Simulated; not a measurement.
# Bi2V2O8, PBE +U: a self-consistent calculation at fixed positions

Program: an electronic-structure code (development build), plane waves with its own PAW datasets. The cell matches entry 9013436 of the Crystallography Open Database, at 1.011 times its volume per atom.

## Input

Lengths are in Å, energies in eV and positions fractional. Keys for the starting density, mixing and convergence are left out.

```yaml
crystal:
  lattice:
    - [-2.63457337, 2.55152466, 5.87498881]
    - [2.63457337, -2.55152466, 5.87498881]
    - [2.59948293, 2.55152466, -5.87498881]
  atoms:
    - { symbol: Bi, position: [0.8863, 0.6363, 0.25] }
    - { symbol: Bi, position: [0.1137, 0.3637, 0.75] }
    - { symbol: V, position: [0.389, 0.139, 0.25] }
    - { symbol: V, position: [0.611, 0.861, 0.75] }
    - { symbol: O, position: [0.7201, 0.3617, 0.6612] }
    - { symbol: O, position: [0.2005, 0.0589, 0.8388] }
    - { symbol: O, position: [0.2799, 0.6383, 0.3388] }
    - { symbol: O, position: [0.7995, 0.9411, 0.1612] }
    - { symbol: O, position: [0.8287, 0.7108, 0.6433] }
    - { symbol: O, position: [0.5675, 0.1854, 0.8567] }
    - { symbol: O, position: [0.1713, 0.2892, 0.3567] }
    - { symbol: O, position: [0.4325, 0.8146, 0.1433] }
kpoints:
  mp_grid: { grid: [4, 4, 5], shift: [0.5, 0.0, 0.5] }
magnetization:
  spin_polarized: true
scf:
  occupations: { method: fermi_dirac }
hamiltonian:
  pseudopotentials: { kind: paw }
  xc: pbe
  hubbard:
    projectors: all-electron-ortho-atomic
    sites: [{ species: V, l: d, u_eff: 5.82 }]
basis:
  ecutwfc: 420
```

## Result

- Free energy: -35148.0764 eV per cell, -2929.0064 eV per atom (its zero depends on the PAW datasets)
- Energy extrapolated to zero smearing: -35148.0764 eV per cell
- Valence electrons: 104
- k-points at the start of the run: 40
- Spin: collinear, with every site's spin moment under 0.01 μB

Electrons near each atom are the smooth valence density's integral over a sphere (radii in Å: Bi 1.40, V 1.40, O 0.95). The spheres may overlap, only waves up to 11 Å⁻¹ are summed, and the values aren't ionic charges.

| Atom | Electrons |
|---|---|
| Bi 1 | 12.54 |
| Bi 2 | 12.54 |
| V 3 | 14.21 |
| V 4 | 14.21 |
| O 5 | 5.75 |
| O 6 | 5.75 |
| O 7 | 5.75 |
| O 8 | 5.75 |
| O 9 | 5.65 |
| O 10 | 5.65 |
| O 11 | 5.65 |
| O 12 | 5.65 |

Long-wave Fourier components of the smooth valence density, as its integral over the cell times exp(-iG·r), in electrons:

| h k l | d, Å | Re | Im |
|---|---|---|---|
| 1 1 -1 | 5.875 | -9.04 | 0.00 |
| 0 1 0 | 4.781 | 3.61 | 0.00 |
| 1 0 -1 | 4.781 | 3.61 | 0.00 |
| 0 1 -1 | 4.681 | 2.66 | 0.00 |
| 1 0 0 | 4.681 | -2.66 | 0.00 |
| 2 1 -2 | 3.136 | -7.23 | 0.00 |
| 1 2 -1 | 3.136 | -7.23 | 0.00 |
| 2 0 -1 | 3.110 | -31.6 | 0.00 |
| 0 2 -1 | 3.110 | 31.6 | 0.00 |
| 1 2 -2 | 3.107 | 10.7 | 0.00 |
| 2 1 -1 | 3.107 | -10.7 | 0.00 |
| 1 1 0 | 3.095 | -33.5 | 0.00 |
| 1 1 -2 | 3.095 | 33.5 | 0.00 |
| 2 2 -2 | 2.938 | -15.5 | 0.00 |

This state isn't known to be the ground state.
